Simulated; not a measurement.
# CeNbP2Se2, PBE: a self-consistent calculation at fixed positions

Program: an electronic-structure code (development build), plane waves with its own PAW datasets. The cell is a crystal's, with a point defect. It was generated, and needn't be a real material.

## Input

Lengths are in Å, energies in eV and positions fractional. Keys for the starting density, mixing and convergence are left out.

```yaml
crystal:
  lattice:
    - [0.003813, 0.018217, 4.980661]
    - [3.651739, 0.00329, 0.002775]
    - [1.829648, 6.299123, -2.466042]
  atoms:
    - { symbol: Ce, position: [0.648404, 0.904389, 0.265874] }
    - { symbol: Nb, position: [0.359683, 0.144958, 0.767528] }
    - { symbol: P, position: [0.206081, 0.519421, 0.011569] }
    - { symbol: P, position: [0.800703, 0.524765, 0.977517] }
    - { symbol: Se, position: [0.210816, 0.802413, 0.433563] }
    - { symbol: Se, position: [0.718518, 0.226092, 0.553106] }
kpoints:
  mp_grid: { grid: [4, 5, 3], shift: [0.0, 0.5, 0.0] }
magnetization:
  spin_polarized: false
scf:
  occupations: { method: fermi_dirac }
  lower_state_search: "off"
hamiltonian:
  pseudopotentials: { kind: paw }
  xc: pbe
basis:
  ecutwfc: 420
```

## Result

- Free energy: -23580.6658 eV per cell, -3930.1110 eV per atom (its zero depends on the PAW datasets)
- Energy extrapolated to zero smearing: -23580.6200 eV per cell
- Valence electrons: 67
- k-points at the start of the run: 31
- Spin: not polarised

Electrons near each atom are the smooth valence density's integral over a sphere (radii in Å: Ce 1.40, Nb 1.40, P 1.39, Se 1.40). The spheres may overlap, only waves up to 11 Å⁻¹ are summed, and the values aren't ionic charges.

| Atom | Electrons |
|---|---|
| Ce 1 | 9.72 |
| Nb 2 | 11.14 |
| P 3 | 4.94 |
| P 4 | 4.89 |
| Se 5 | 15.23 |
| Se 6 | 15.32 |

Long-wave Fourier components of the smooth valence density, as its integral over the cell times exp(-iG·r), in electrons:

| h k l | d, Å | Re | Im |
|---|---|---|---|
| 0 0 1 | 6.306 | -18.7 | 0.61 |
| 1 0 0 | 4.644 | -8.23 | -0.98 |
| 1 0 -1 | 4.621 | -2.15 | 1.48 |
| 0 1 1 | 3.509 | 7.97 | -0.70 |
| 0 1 0 | 3.506 | 10.5 | -2.74 |
| 1 0 1 | 3.224 | 1.62 | -4.88 |
| 1 0 -2 | 3.201 | -5.96 | 0.77 |
| 0 0 2 | 3.153 | 8.51 | 4.22 |
| 1 1 0 | 2.947 | 9.02 | 4.64 |
| 1 -1 -1 | 2.943 | 8.70 | 2.85 |
| 0 1 2 | 2.759 | -19.0 | 4.31 |
| 0 1 -1 | 2.755 | -21.4 | 0.72 |
| 1 1 1 | 2.676 | -19.5 | -5.88 |
| 1 -1 0 | 2.670 | -18.1 | -8.12 |

This state isn't known to be the ground state.
